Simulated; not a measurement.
# BiRb2NaF6, PBE: a self-consistent calculation at fixed positions

Program: an electronic-structure code (development build), plane waves with its own PAW datasets. The cell is strained, with displaced atoms. It was generated, and needn't be a real material.

## Input

Lengths are in Å, energies in eV and positions fractional. Keys for the starting density, mixing and convergence are left out.

```yaml
crystal:
  lattice:
    - [0.065502, 4.56426, 4.445689]
    - [4.445102, 0.040353, 4.470838]
    - [4.446407, 4.590714, 0.039048]
  atoms:
    - { symbol: Bi, position: [0.00392, 0.009384, 0.98552] }
    - { symbol: Rb, position: [0.261753, 0.227524, 0.243743] }
    - { symbol: Rb, position: [0.740158, 0.735167, 0.765356] }
    - { symbol: Na, position: [0.483142, 0.49714, 0.445026] }
    - { symbol: F, position: [0.774295, 0.243649, 0.222263] }
    - { symbol: F, position: [0.226293, 0.754965, 0.256466] }
    - { symbol: F, position: [0.26279, 0.760275, 0.767016] }
    - { symbol: F, position: [0.748007, 0.249063, 0.765323] }
    - { symbol: F, position: [0.232352, 0.243561, 0.765628] }
    - { symbol: F, position: [0.715969, 0.71407, 0.284248] }
kpoints:
  mp_grid: { grid: [4, 4, 4], shift: [0.0, 0.0, 0.5] }
magnetization:
  spin_polarized: false
scf:
  occupations: { method: fermi_dirac }
  lower_state_search: "off"
hamiltonian:
  pseudopotentials: { kind: paw }
  xc: pbe
basis:
  ecutwfc: 420
```

## Result

- Free energy: -25276.3111 eV per cell, -2527.6311 eV per atom (its zero depends on the PAW datasets)
- Energy extrapolated to zero smearing: -25276.3111 eV per cell
- Valence electrons: 84
- k-points at the start of the run: 32
- Spin: not polarised

Electrons near each atom are the smooth valence density's integral over a sphere (radii in Å: Bi 1.40, Rb 1.40, Na 1.40, F 0.96). The spheres may overlap, only waves up to 11 Å⁻¹ are summed, and the values aren't ionic charges.

| Atom | Electrons |
|---|---|
| Bi 1 | 12.97 |
| Rb 2 | 7.45 |
| Rb 3 | 7.45 |
| Na 4 | 8.69 |
| F 5 | 6.75 |
| F 6 | 6.72 |
| F 7 | 6.73 |
| F 8 | 6.70 |
| F 9 | 6.74 |
| F 10 | 6.68 |

Long-wave Fourier components of the smooth valence density, as its integral over the cell times exp(-iG·r), in electrons:

| h k l | d, Å | Re | Im |
|---|---|---|---|
| 1 1 1 | 5.216 | 6.09 | -3.67 |
| 0 0 1 | 5.154 | 6.32 | -1.62 |
| 0 1 0 | 5.154 | 3.57 | -0.78 |
| 1 0 0 | 5.114 | 3.38 | -1.05 |
| 1 0 1 | 4.557 | 18.2 | 3.29 |
| 1 1 0 | 4.438 | 19.4 | -5.76 |
| 0 1 1 | 4.412 | 18.8 | 0.35 |
| 1 1 2 | 3.194 | 11.2 | 7.56 |
| 2 1 1 | 3.184 | 12.0 | -2.37 |
| 0 1 -1 | 3.175 | 12.7 | -6.51 |
| 1 2 1 | 3.152 | 12.5 | 2.60 |
| 1 -1 0 | 3.147 | 12.6 | 0.25 |
| 1 0 -1 | 3.107 | 12.8 | -2.49 |
| 2 1 2 | 2.750 | 3.49 | -5.17 |

This state isn't known to be the ground state.
